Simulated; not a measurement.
# LaMn2Ge2, a composed functional: a self-consistent calculation at fixed positions

Program: an electronic-structure code (development build), plane waves with its own PAW datasets. The cell is a known structure type with other elements put in, then strained and with its atoms displaced. It was generated, and needn't be a real material.

## Input

Lengths are in Å, energies in eV and positions fractional. Keys for the starting density, mixing and convergence are left out.

```yaml
crystal:
  lattice:
    - [0.045767, 4.210947, -0.06099]
    - [4.194583, 0.045767, 0.015757]
    - [2.099503, 2.208372, -5.491699]
  atoms:
    - { symbol: La, position: [0.971373, 0.028435, 0.989425] }
    - { symbol: Mn, position: [0.717408, 0.222321, 0.50246] }
    - { symbol: Mn, position: [0.199096, 0.753788, 0.494379] }
    - { symbol: Ge, position: [0.360215, 0.370669, 0.26124] }
    - { symbol: Ge, position: [0.588527, 0.534188, 0.765523] }
kpoints:
  mp_grid: { grid: [5, 5, 4], shift: [0.5, 0.0, 0.5] }
magnetization:
  spin_polarized: false
scf:
  occupations: { method: fermi_dirac, width: 0.0155 }
  lower_state_search: "off"
hamiltonian:
  pseudopotentials: { kind: paw }
  xc: { exchange: r2scan, correlation: pbesol }
basis:
  ecutwfc: 500
```

## Result

- Free energy: -22706.5340 eV per cell, -4541.3068 eV per atom (its zero depends on the PAW datasets)
- Energy extrapolated to zero smearing: -22706.5313 eV per cell
- Valence electrons: 69
- k-points at the start of the run: 50
- Spin: not polarised

Electrons near each atom are the smooth valence density's integral over a sphere (radii in Å: La 1.40, Mn 1.40, Ge 1.40). The spheres may overlap, only waves up to 11 Å⁻¹ are summed, and the values aren't ionic charges.

| Atom | Electrons |
|---|---|
| La 1 | 8.16 |
| Mn 2 | 14.50 |
| Mn 3 | 14.46 |
| Ge 4 | 13.25 |
| Ge 5 | 13.25 |

Long-wave Fourier components of the smooth valence density, as the integral over the cell of the density times exp(-iG·r), in electrons:

| h k l | d, Å | Re | Im |
|---|---|---|---|
| 0 0 1 | 5.467 | -18.6 | 0.24 |
| 1 0 1 | 3.967 | -11.1 | -0.25 |
| 0 1 0 | 3.926 | -10.4 | -6.60 |
| 0 1 1 | 3.905 | -6.88 | -3.22 |
| 1 0 0 | 3.890 | -9.46 | -1.28 |
| 1 1 1 | 3.004 | 1.49 | -0.08 |
| 1 -1 0 | 2.939 | 2.24 | -5.05 |
| 1 0 2 | 2.796 | 19.1 | 1.57 |
| 0 1 -1 | 2.762 | 9.05 | 2.35 |
| 0 1 2 | 2.740 | 19.9 | 2.00 |
| 0 0 2 | 2.734 | 4.55 | 3.94 |
| 1 0 -1 | 2.716 | 14.1 | 3.08 |
| 1 1 2 | 2.650 | 15.7 | 5.51 |
| 1 -1 1 | 2.617 | 24.8 | 4.06 |

This state isn't known to be the ground state. Spin polarisation was switched off, and a magnetic state may lie much lower.
